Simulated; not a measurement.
# Te4Au2I2, revPBE: a self-consistent calculation at fixed positions

Program: an electronic-structure code (development build), plane waves with its own PAW datasets. The cell matches entry 1510184 of the Crystallography Open Database, at 1.031 times its volume per atom.

## Input

Lengths are in Å, energies in eV and positions fractional. Keys for the starting density, mixing and convergence are left out.

```yaml
crystal:
  lattice:
    - [4.09726305, 0.0, 0.0]
    - [0.0, 12.70697039, 0.0]
    - [0.0, 0.0, 4.78923179]
  atoms:
    - { symbol: Te, position: [0.5, 0.08158, 0.19745] }
    - { symbol: Te, position: [0.5, 0.41842, 0.19745] }
    - { symbol: Te, position: [0.5, 0.91842, 0.80255] }
    - { symbol: Te, position: [0.5, 0.58158, 0.80255] }
    - { symbol: Au, position: [0.0, 0.0, 0.5] }
    - { symbol: Au, position: [0.0, 0.5, 0.5] }
    - { symbol: I, position: [0.0, 0.25, 0.73103] }
    - { symbol: I, position: [0.0, 0.75, 0.26897] }
kpoints:
  mp_grid: { grid: [5, 2, 4], shift: [0.5, 0.0, 0.5] }
magnetization:
  spin_polarized: false
scf:
  occupations: { method: fermi_dirac, width: 0.0155 }
  lower_state_search: "off"
hamiltonian:
  pseudopotentials: { kind: paw }
  xc: revpbe
basis:
  ecutwfc: 420
```

## Result

- Free energy: -69303.3665 eV per cell, -8662.9208 eV per atom (its zero depends on the PAW datasets)
- Energy extrapolated to zero smearing: -69303.3665 eV per cell
- Valence electrons: 136
- k-points at the start of the run: 12
- Spin: not polarised

Electrons near each atom are the smooth valence density's integral over a sphere (radii in Å: Te 1.40, Au 1.40, I 1.40). The spheres may overlap, only waves up to 11 Å⁻¹ are summed, and the values aren't ionic charges.

| Atom | Electrons |
|---|---|
| Te 1 | 14.01 |
| Te 2 | 14.01 |
| Te 3 | 14.01 |
| Te 4 | 14.01 |
| Au 5 | 17.89 |
| Au 6 | 17.89 |
| I 7 | 15.05 |
| I 8 | 15.05 |

Long-wave Fourier components of the smooth valence density, as its integral over the cell times exp(-iG·r), in electrons:

| h k l | d, Å | Re | Im |
|---|---|---|---|
| 0 2 0 | 6.354 | 32.5 | 0.00 |
| 0 0 1 | 4.789 | -17.9 | 0.00 |
| 0 1 1 | 4.481 | 3.74 | 0.00 |
| 0 1 -1 | 4.481 | -3.74 | 0.00 |
| 1 0 0 | 4.097 | 7.83 | 0.00 |
| 0 2 1 | 3.824 | -17.5 | 0.00 |
| 0 2 -1 | 3.824 | -17.5 | 0.00 |
| 1 2 0 | 3.443 | -18.1 | 0.00 |
| 1 -2 0 | 3.443 | -18.1 | 0.00 |
| 0 4 0 | 3.177 | 27.9 | 0.00 |
| 0 3 1 | 3.173 | -58.1 | 0.00 |
| 0 3 -1 | 3.173 | 58.1 | 0.00 |
| 1 0 1 | 3.113 | -39.2 | 0.00 |
| 1 0 -1 | 3.113 | -39.2 | 0.00 |

This state isn't known to be the ground state.
